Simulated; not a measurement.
# CdW3, a composed functional: a self-consistent calculation at fixed positions

Program: an electronic-structure code (development build), plane waves with its own PAW datasets. The cell is a known structure type with other elements put in, then strained and with its atoms displaced. It was generated, and needn't be a real material.

## Input

Lengths are in Å, energies in eV and positions fractional. Keys for the starting density, mixing and convergence are left out.

```yaml
crystal:
  lattice:
    - [5.019064, -0.040003, 0.035281]
    - [-0.040003, 4.975401, -0.16015]
    - [0.035281, -0.16015, 5.042108]
  atoms:
    - { symbol: Cd, position: [0.971417, 0.943571, 0.011496] }
    - { symbol: W, position: [0.576572, 0.085245, 0.568404] }
    - { symbol: W, position: [0.009326, 0.430799, 0.463451] }
    - { symbol: W, position: [0.461788, 0.55145, 0.038786] }
kpoints:
  mp_grid: { grid: [4, 4, 4], shift: [0.5, 0.0, 0.5] }
magnetization:
  spin_polarized: false
scf:
  occupations: { method: fermi_dirac }
  lower_state_search: "off"
hamiltonian:
  pseudopotentials: { kind: paw }
  xc:
    exchange: { pbe: { weight: 1.0, kappa: 1.202, mu: 0.1941 } }
    correlation: pbesol
basis:
  ecutwfc: 420
```

## Result

- Free energy: -39342.4896 eV per cell, -9835.6224 eV per atom (its zero depends on the PAW datasets)
- Energy extrapolated to zero smearing: -39342.3676 eV per cell
- Valence electrons: 62
- k-points at the start of the run: 32
- Spin: not polarised

Electrons near each atom are the smooth valence density's integral over a sphere (radii in Å: Cd 1.40, W 1.40). The spheres may overlap, only waves up to 11 Å⁻¹ are summed, and the values aren't ionic charges.

| Atom | Electrons |
|---|---|
| Cd 1 | 18.57 |
| W 2 | 11.79 |
| W 3 | 11.79 |
| W 4 | 11.71 |

Long-wave Fourier components of the smooth valence density, as its integral over the cell times exp(-iG·r), in electrons:

| h k l | d, Å | Re | Im |
|---|---|---|---|
| 0 0 1 | 5.034 | 7.14 | -1.81 |
| 1 0 0 | 5.018 | 7.53 | 4.88 |
| 0 1 0 | 4.967 | 5.23 | -0.83 |
| 0 1 -1 | 3.654 | 4.89 | 9.74 |
| 1 0 1 | 3.578 | 3.00 | -6.76 |
| 1 -1 0 | 3.558 | 5.84 | 5.60 |
| 1 0 -1 | 3.531 | 7.24 | 1.69 |
| 1 1 0 | 3.503 | 8.98 | 10.9 |
| 0 1 1 | 3.428 | 8.88 | 20.5 |
| 1 -1 1 | 2.984 | 33.2 | -5.52 |
| 1 1 -1 | 2.925 | 30.2 | 5.81 |
| 1 -1 -1 | 2.833 | 28.3 | 2.17 |
| 1 1 1 | 2.829 | 24.0 | 0.91 |
| 0 0 2 | 2.517 | 25.6 | -6.18 |

This state isn't known to be the ground state.
